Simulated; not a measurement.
# O6Co2BaSr, PBE with spin-orbit coupling: a self-consistent calculation at fixed positions

Program: an electronic-structure code (development build), plane waves with its own PAW datasets. The cell is a crystal's, with a point defect. It was generated, and needn't be a real material.

## Input

Lengths are in Å, energies in eV and positions fractional. Keys for the starting density, mixing and convergence are left out.

```yaml
crystal:
  lattice:
    - [2.772636, 4.834447, -0.014355]
    - [-2.764521, 4.829761, 0.012164]
    - [-0.022324, -0.001065, 4.763925]
  atoms:
    - { symbol: O, position: [0.320128, 0.870924, 0.491111] }
    - { symbol: O, position: [0.867634, 0.857088, 0.476513] }
    - { symbol: O, position: [0.844781, 0.293736, 0.520085] }
    - { symbol: Co, position: [0.954381, 0.009296, 0.244414] }
    - { symbol: Co, position: [0.971421, 0.031822, 0.750442] }
    - { symbol: Ba, position: [0.310966, 0.362937, 0.5026] }
    - { symbol: Sr, position: [0.667016, 0.680164, 0.980877] }
    - { symbol: O, position: [0.684293, 0.168487, 0.946862] }
    - { symbol: O, position: [0.141007, 0.144785, 0.008332] }
    - { symbol: O, position: [0.144504, 0.711501, 0.015651] }
kpoints:
  mp_grid: { grid: [4, 4, 4], shift: [0.5, 0.5, 0.0] }
magnetization:
  noncollinear: true
  spin_orbit: true
scf:
  occupations: { method: methfessel_paxton, width: 0.093 }
hamiltonian:
  pseudopotentials: { kind: paw_fr }
  xc: pbe
basis:
  ecutwfc: 420
```

## Result

- Free energy: -23157.3020 eV per cell, -2315.7302 eV per atom (its zero depends on the PAW datasets)
- Energy extrapolated to zero smearing: -23157.3016 eV per cell
- Valence electrons: 90
- k-points at the start of the run: 32
- Spin: spinor wavefunctions, with every site's spin moment under 0.01 μB

Electrons near each atom are the smooth valence density's integral over a sphere (radii in Å: O 0.95, Co 1.39, Ba 1.40, Sr 1.40). The spheres may overlap, only waves up to 11 Å⁻¹ are summed, and the values aren't ionic charges.

| Atom | Electrons |
|---|---|
| O 1 | 5.55 |
| O 2 | 5.84 |
| O 3 | 5.77 |
| Co 4 | 18.85 |
| Co 5 | 19.17 |
| Ba 6 | 7.39 |
| Sr 7 | 7.96 |
| O 8 | 5.75 |
| O 9 | 5.64 |
| O 10 | 5.66 |

Long-wave Fourier components of the smooth valence density, as its integral over the cell times exp(-iG·r), in electrons:

| h k l | d, Å | Re | Im |
|---|---|---|---|
| 1 1 0 | 4.832 | 32.2 | 2.31 |
| 1 0 0 | 4.808 | 31.7 | 6.92 |
| 0 1 0 | 4.801 | 32.4 | -3.00 |
| 0 0 1 | 4.764 | 0.97 | 1.48 |
| 1 0 -1 | 3.398 | 1.22 | 3.31 |
| 0 1 1 | 3.395 | 4.36 | 1.61 |
| 1 1 -1 | 3.393 | -3.51 | -2.82 |
| 1 1 1 | 3.392 | 3.44 | -0.69 |
| 1 0 1 | 3.370 | -1.48 | 0.99 |
| 0 1 -1 | 3.368 | -4.22 | 2.77 |
| 2 1 0 | 2.787 | 21.9 | 9.90 |
| 1 2 0 | 2.782 | 23.1 | -3.86 |
| 1 -1 0 | 2.768 | 21.4 | 8.28 |
| 2 2 0 | 2.416 | 6.08 | 7.41 |

A later search on this cell and these settings reached a state 20 meV per atom lower, so the state above isn't the ground state.
